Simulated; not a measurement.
# H3CaNi, r2SCAN: a self-consistent calculation at fixed positions

Program: an electronic-structure code (development build), plane waves with its own PAW datasets. The cell is strained, with displaced atoms. It was generated, and needn't be a real material.

## Input

Lengths are in Å, energies in eV and positions fractional. Keys for the starting density, mixing and convergence are left out.

```yaml
crystal:
  lattice:
    - [3.521879, -0.032925, 0.050906]
    - [-0.032925, 3.619346, 0.049303]
    - [0.050906, 0.049303, 3.598592]
  atoms:
    - { symbol: H, position: [0.487186, 0.04569, 0.956722] }
    - { symbol: H, position: [0.956961, 0.528684, 0.039492] }
    - { symbol: H, position: [0.012481, 0.012886, 0.507622] }
    - { symbol: Ca, position: [0.525415, 0.506279, 0.525639] }
    - { symbol: Ni, position: [0.949201, 0.985005, 0.967151] }
kpoints:
  mp_grid: { grid: [5, 5, 5], shift: [0.0, 0.5, 0.0] }
magnetization:
  spin_polarized: false
scf:
  occupations: { method: fermi_dirac }
  lower_state_search: "off"
hamiltonian:
  pseudopotentials: { kind: paw }
  xc: r2scan
basis:
  ecutwfc: 500
```

## Result

- Free energy: -7716.9851 eV per cell, -1543.3970 eV per atom (its zero depends on the PAW datasets)
- Energy extrapolated to zero smearing: -7716.9647 eV per cell
- Valence electrons: 31
- k-points at the start of the run: 63
- Spin: not polarised

Electrons near each atom are the smooth valence density's integral over a sphere (radii in Å: H 0.66, Ca 1.40, Ni 1.38). The spheres may overlap, only waves up to 11 Å⁻¹ are summed, and the values aren't ionic charges.

| Atom | Electrons |
|---|---|
| H 1 | 0.69 |
| H 2 | 0.68 |
| H 3 | 0.68 |
| Ca 4 | 8.51 |
| Ni 5 | 17.94 |

Long-wave Fourier components of the smooth valence density, as its integral over the cell times exp(-iG·r), in electrons:

| h k l | d, Å | Re | Im |
|---|---|---|---|
| 0 1 0 | 3.618 | 9.03 | 1.52 |
| 0 0 1 | 3.596 | 8.83 | 4.16 |
| 1 0 0 | 3.520 | 8.39 | 5.75 |
| 0 1 1 | 2.587 | 16.3 | 3.13 |
| 1 0 1 | 2.553 | 14.8 | 4.67 |
| 1 -1 0 | 2.547 | 16.4 | 1.72 |
| 0 1 -1 | 2.516 | 16.3 | -1.16 |
| 1 1 0 | 2.499 | 15.3 | 4.03 |
| 1 0 -1 | 2.480 | 16.2 | 1.83 |
| 1 1 1 | 2.092 | 3.77 | 7.84 |
| 1 -1 1 | 2.080 | 4.81 | 5.23 |
| 1 -1 -1 | 2.077 | 5.69 | -0.35 |
| 1 1 -1 | 2.015 | 5.39 | 2.42 |
| 0 2 0 | 1.809 | 13.4 | 1.16 |

This state isn't known to be the ground state.
